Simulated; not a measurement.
# Se4ClCdAg2, r2SCAN: a self-consistent calculation at fixed positions

Program: an electronic-structure code (development build), plane waves with its own PAW datasets. The cell is a known structure type with other elements put in, at an estimated volume. It was generated, and needn't be a real material.

## Input

Lengths are in Å, energies in eV and positions fractional. Keys for the starting density, mixing and convergence are left out.

```yaml
crystal:
  lattice:
    - [0.0, 5.981311, 0.0]
    - [5.981311, 0.0, 0.0]
    - [2.990655, 2.990655, -5.846227]
  atoms:
    - { symbol: Se, position: [0.39975, 0.39975, 0.7247] }
    - { symbol: Se, position: [0.60025, 0.12445, 0.2753] }
    - { symbol: Se, position: [0.87555, 0.87555, 0.7247] }
    - { symbol: Se, position: [0.12445, 0.60025, 0.2753] }
    - { symbol: Cl, position: [0.5, 0.5, 0.0] }
    - { symbol: Cd, position: [0.0, 0.0, 0.0] }
    - { symbol: Ag, position: [0.75, 0.25, 0.5] }
    - { symbol: Ag, position: [0.25, 0.75, 0.5] }
kpoints:
  mp_grid: { grid: [4, 4, 3], shift: [0.0, 0.0, 0.5] }
magnetization:
  spin_polarized: false
scf:
  occupations: { method: fermi_dirac }
  lower_state_search: "off"
hamiltonian:
  pseudopotentials: { kind: paw }
  xc: r2scan
basis:
  ecutwfc: 500
```

## Result

- Free energy: -46470.6679 eV per cell, -5808.8335 eV per atom (its zero depends on the PAW datasets)
- Energy extrapolated to zero smearing: -46470.5785 eV per cell
- Valence electrons: 129
- k-points at the start of the run: 17
- Spin: not polarised

Electrons near each atom are the smooth valence density's integral over a sphere (radii in Å: Se 1.40, Cl 1.28, Cd 1.40, Ag 1.40). The spheres may overlap, only waves up to 11 Å⁻¹ are summed, and the values aren't ionic charges.

| Atom | Electrons |
|---|---|
| Se 1 | 15.01 |
| Se 2 | 15.01 |
| Se 3 | 15.01 |
| Se 4 | 15.01 |
| Cl 5 | 6.11 |
| Cd 6 | 18.62 |
| Ag 7 | 18.25 |
| Ag 8 | 18.25 |

Long-wave Fourier components of the smooth valence density, as its integral over the cell times exp(-iG·r), in electrons:

| h k l | d, Å | Re | Im |
|---|---|---|---|
| 0 0 1 | 5.846 | -19.3 | 0.00 |
| 0 1 0 | 5.325 | 9.02 | 0.00 |
| 0 1 1 | 5.325 | 9.02 | 0.00 |
| 1 0 0 | 5.325 | 9.02 | 0.00 |
| 1 0 1 | 5.325 | 9.02 | 0.00 |
| 1 1 1 | 4.229 | -9.35 | 0.00 |
| 1 -1 0 | 4.229 | -9.35 | 0.00 |
| 1 1 0 | 3.427 | 45.9 | 46.1 |
| 1 -1 1 | 3.427 | 45.9 | 46.1 |
| 1 -1 -1 | 3.427 | 45.9 | -46.1 |
| 1 1 2 | 3.427 | 45.9 | -46.1 |
| 0 1 -1 | 3.265 | 13.4 | 0.00 |
| 1 0 -1 | 3.265 | 13.4 | 0.00 |
| 0 1 2 | 3.265 | 13.4 | 0.00 |

This state isn't known to be the ground state.
